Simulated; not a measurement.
# N2Ti2I, PBEsol: a self-consistent calculation at fixed positions

Program: an electronic-structure code (development build), plane waves with its own PAW datasets. The cell is a crystal's, with a point defect. It was generated, and needn't be a real material.

## Input

Lengths are in Å, energies in eV and positions fractional. Keys for the starting density, mixing and convergence are left out.

```yaml
crystal:
  lattice:
    - [3.985347, -0.030033, 0.008102]
    - [-0.026787, 3.532685, 0.012435]
    - [0.018411, 0.031679, 8.997405]
  atoms:
    - { symbol: "N", position: [0.040856, 0.013383, 0.990063] }
    - { symbol: "N", position: [0.486893, 0.543803, 0.040909] }
    - { symbol: Ti, position: [0.022665, 0.553095, 0.08142] }
    - { symbol: Ti, position: [0.543437, 0.080276, 0.910837] }
    - { symbol: I, position: [0.035889, 0.00556, 0.306291] }
kpoints:
  mp_grid: { grid: [5, 5, 2], shift: [0.0, 0.5, 0.0] }
magnetization:
  spin_polarized: false
scf:
  occupations: { method: fermi_dirac, width: 0.0108 }
  lower_state_search: "off"
hamiltonian:
  pseudopotentials: { kind: paw }
  xc: pbesol
basis:
  ecutwfc: 420
```

## Result

- Free energy: -13140.6923 eV per cell, -2628.1385 eV per atom (its zero depends on the PAW datasets)
- Energy extrapolated to zero smearing: -13140.6911 eV per cell
- Valence electrons: 51
- k-points at the start of the run: 26
- Spin: not polarised

Electrons near each atom are the smooth valence density's integral over a sphere (radii in Å: N 1.02, Ti 1.40, I 1.40). The spheres may overlap, only waves up to 11 Å⁻¹ are summed, and the values aren't ionic charges.

| Atom | Electrons |
|---|---|
| N 1 | 4.98 |
| N 2 | 4.89 |
| Ti 3 | 11.93 |
| Ti 4 | 10.99 |
| I 5 | 15.19 |

Long-wave Fourier components of the smooth valence density, as its integral over the cell times exp(-iG·r), in electrons:

| h k l | d, Å | Re | Im |
|---|---|---|---|
| 0 0 1 | 8.997 | 23.1 | -15.5 |
| 0 0 2 | 4.499 | 6.92 | 7.37 |
| 1 0 0 | 3.985 | 12.3 | -3.07 |
| 1 0 1 | 3.649 | -7.72 | -17.1 |
| 1 0 -1 | 3.638 | 0.72 | 18.0 |
| 0 1 0 | 3.532 | 11.0 | -0.88 |
| 0 1 1 | 3.296 | -1.06 | -2.19 |
| 0 1 -1 | 3.280 | -7.27 | 1.85 |
| 0 0 3 | 2.999 | 14.3 | 3.38 |
| 1 0 2 | 2.989 | -7.77 | -2.92 |
| 1 0 -2 | 2.977 | -5.33 | 4.81 |
| 0 1 2 | 2.788 | -1.84 | 19.4 |
| 0 1 -2 | 2.769 | -12.9 | -18.4 |
| 1 -1 0 | 2.663 | 2.06 | -3.94 |

This state isn't known to be the ground state.
